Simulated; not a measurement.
# MoNi, r2SCAN +U: a self-consistent calculation at fixed positions

Program: an electronic-structure code (development build), plane waves with its own PAW datasets. The cell is a known structure type with other elements put in, then strained and with its atoms displaced. It was generated, and needn't be a real material.

## Input

Lengths are in Å, energies in eV and positions fractional. Keys for the starting density, mixing and convergence are left out.

```yaml
crystal:
  lattice:
    - [3.042584, 0.000988, 0.011737]
    - [0.000988, 3.035912, -0.013885]
    - [0.011737, -0.013885, 3.055011]
  atoms:
    - { symbol: Mo, position: [0.43576, 0.567526, 0.482871] }
    - { symbol: Ni, position: [0.995629, 0.019631, 0.014584] }
kpoints:
  mp_grid: { grid: [6, 6, 6], shift: [0.5, 0.0, 0.5] }
magnetization:
  spin_polarized: false
scf:
  occupations: { method: fermi_dirac }
  lower_state_search: "off"
hamiltonian:
  pseudopotentials: { kind: paw }
  xc: r2scan
  hubbard:
    projectors: all-electron-ortho-atomic
    sites:
      - { species: Mo, l: d, u_eff: 4.0 }
      - { species: Ni, l: d, u_eff: 5.62 }
basis:
  ecutwfc: 500
```

## Result

- Free energy: -10804.4757 eV per cell, -5402.2378 eV per atom (its zero depends on the PAW datasets)
- Energy extrapolated to zero smearing: -10804.4587 eV per cell
- Valence electrons: 32
- k-points at the start of the run: 108
- Spin: not polarised

Electrons near each atom are the smooth valence density's integral over a sphere (radii in Å: Mo 1.40, Ni 1.38). The spheres may overlap, only waves up to 11 Å⁻¹ are summed, and the values aren't ionic charges.

| Atom | Electrons |
|---|---|
| Mo 1 | 12.56 |
| Ni 2 | 18.04 |

Eigenvalues of the Hubbard occupation matrices (for one spin):

- Mo 1 4d: 0.40 0.41 0.46 0.67 0.69
- Ni 2 3d: 0.85 0.87 0.87 0.95 0.95

Long-wave Fourier components of the smooth valence density, as the integral over the cell of the density times exp(-iG·r), in electrons:

| h k l | d, Å | Re | Im |
|---|---|---|---|
| 0 0 1 | 3.055 | 6.04 | -2.13 |
| 1 0 0 | 3.042 | 6.68 | -2.71 |
| 0 1 0 | 3.036 | 6.66 | 1.52 |
| 1 0 1 | 2.164 | 15.5 | 1.68 |
| 0 1 -1 | 2.163 | 15.5 | -2.85 |
| 1 1 0 | 2.150 | 16.0 | -1.17 |
| 1 -1 0 | 2.148 | 14.3 | 5.24 |
| 1 0 -1 | 2.147 | 15.7 | 2.74 |
| 0 1 1 | 2.144 | 15.5 | -3.88 |
| 1 -1 1 | 1.767 | 7.37 | -2.14 |
| 1 1 -1 | 1.759 | 6.14 | 0.37 |
| 1 1 1 | 1.757 | 5.95 | -2.02 |
| 1 -1 -1 | 1.748 | 6.59 | 0.11 |
| 0 0 2 | 1.527 | 10.4 | -0.94 |

This state isn't known to be the ground state. Spin polarisation was switched off, and a magnetic state may lie much lower.
